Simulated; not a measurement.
# Pb4F12Cs4S5Bi5, r2SCAN: a self-consistent calculation at fixed positions

Program: an electronic-structure code (development build), plane waves with its own PAW datasets. The cell is a stack of two films. It was generated, and needn't be a real material.

## Input

Lengths are in Å, energies in eV and positions fractional. Keys for the starting density, mixing and convergence are left out.

```yaml
crystal:
  lattice:
    - [4.540571, -0.002343, 0.003523]
    - [0.002343, -4.516318, -0.012352]
    - [0.027885, 0.097776, 35.761854]
  atoms:
    - { symbol: Pb, position: [0.84491, 0.731048, 0.120112] }
    - { symbol: Pb, position: [0.822072, 0.686708, 0.254148] }
    - { symbol: Pb, position: [0.861367, 0.685372, 0.41789] }
    - { symbol: Pb, position: [0.805544, 0.751512, 0.572125] }
    - { symbol: F, position: [0.836425, 0.171363, 0.106377] }
    - { symbol: F, position: [0.857591, 0.19262, 0.257419] }
    - { symbol: F, position: [0.830324, 0.134471, 0.413387] }
    - { symbol: F, position: [0.799222, 0.134126, 0.571148] }
    - { symbol: F, position: [0.365433, 0.634375, 0.112] }
    - { symbol: F, position: [0.364149, 0.68267, 0.270726] }
    - { symbol: F, position: [0.402098, 0.707454, 0.42353] }
    - { symbol: F, position: [0.384059, 0.732379, 0.581849] }
    - { symbol: F, position: [0.785415, 0.67386, 0.042111] }
    - { symbol: F, position: [0.929459, 0.643549, 0.189212] }
    - { symbol: F, position: [0.831276, 0.706378, 0.34869] }
    - { symbol: F, position: [0.826869, 0.701243, 0.49351] }
    - { symbol: Cs, position: [0.279844, 0.196479, 0.031935] }
    - { symbol: Cs, position: [0.353658, 0.215198, 0.189565] }
    - { symbol: Cs, position: [0.313746, 0.128838, 0.333368] }
    - { symbol: Cs, position: [0.362864, 0.146874, 0.496976] }
    - { symbol: S, position: [0.48428, 0.056743, 0.662856] }
    - { symbol: S, position: [0.037978, 0.485084, 0.733431] }
    - { symbol: S, position: [0.55129, 0.066074, 0.802644] }
    - { symbol: S, position: [0.041426, 0.466215, 0.876657] }
    - { symbol: S, position: [0.610589, 0.03762, 0.946872] }
    - { symbol: Bi, position: [0.029235, 0.503691, 0.657369] }
    - { symbol: Bi, position: [0.543119, 0.993033, 0.735948] }
    - { symbol: Bi, position: [0.086516, 0.523465, 0.796405] }
    - { symbol: Bi, position: [0.525843, 0.024307, 0.885016] }
    - { symbol: Bi, position: [0.02051, 0.605726, 0.948919] }
kpoints:
  mp_grid: { grid: [4, 4, 1], shift: [0.0, 0.5, 0.0] }
magnetization:
  spin_polarized: false
scf:
  occupations: { method: cold, width: 0.0154 }
  lower_state_search: "off"
hamiltonian:
  pseudopotentials: { kind: paw }
  xc: r2scan
basis:
  ecutwfc: 500
```

## Result

- Free energy: -146737.7606 eV per cell, -4891.2587 eV per atom (its zero depends on the PAW datasets)
- Energy extrapolated to zero smearing: -146737.7602 eV per cell
- Valence electrons: 281
- k-points at the start of the run: 8
- Spin: not polarised

Electrons near each atom are the smooth valence density's integral over a sphere (radii in Å: Pb 1.40, F 0.96, Cs 1.40, S 1.32, Bi 1.40). The spheres may overlap, only waves up to 11 Å⁻¹ are summed, and the values aren't ionic charges.

| Atom | Electrons |
|---|---|
| Pb 1 | 11.95 |
| Pb 2 | 11.93 |
| Pb 3 | 12.05 |
| Pb 4 | 12.82 |
| F 5 | 6.75 |
| F 6 | 6.74 |
| F 7 | 6.76 |
| F 8 | 6.94 |
| F 9 | 6.72 |
| F 10 | 6.73 |
| F 11 | 6.75 |
| F 12 | 6.79 |
| F 13 | 6.66 |
| F 14 | 6.72 |
| F 15 | 6.68 |
| F 16 | 6.67 |
| Cs 17 | 6.68 |
| Cs 18 | 6.69 |
| Cs 19 | 6.67 |
| Cs 20 | 6.67 |
| S 21 | 5.15 |
| S 22 | 5.44 |
| S 23 | 5.32 |
| S 24 | 5.19 |
| S 25 | 5.45 |
| Bi 26 | 12.58 |
| Bi 27 | 12.80 |
| Bi 28 | 12.83 |
| Bi 29 | 12.85 |
| Bi 30 | 12.71 |

Long-wave Fourier components of the smooth valence density, as its integral over the cell times exp(-iG·r), in electrons:

| h k l | d, Å | Re | Im |
|---|---|---|---|
| 0 0 1 | 35.761 | -4.66 | -0.62 |
| 0 0 2 | 17.881 | -8.50 | -3.26 |
| 0 0 3 | 11.921 | -9.07 | 0.69 |
| 0 0 4 | 8.940 | -7.03 | 4.56 |
| 0 0 5 | 7.152 | -1.33 | 2.92 |
| 0 0 6 | 5.960 | -49.0 | 12.0 |
| 0 0 7 | 5.109 | 13.2 | 20.6 |
| 1 0 0 | 4.541 | 24.0 | 38.7 |
| 0 1 0 | 4.516 | -10.6 | 47.7 |
| 1 0 1 | 4.505 | 19.3 | -23.2 |
| 1 0 -1 | 4.503 | -18.3 | -0.66 |
| 0 1 -1 | 4.484 | -23.4 | -19.6 |
| 0 1 1 | 4.478 | 13.2 | -6.18 |
| 0 0 8 | 4.470 | 0.45 | -12.6 |

This state isn't known to be the ground state.
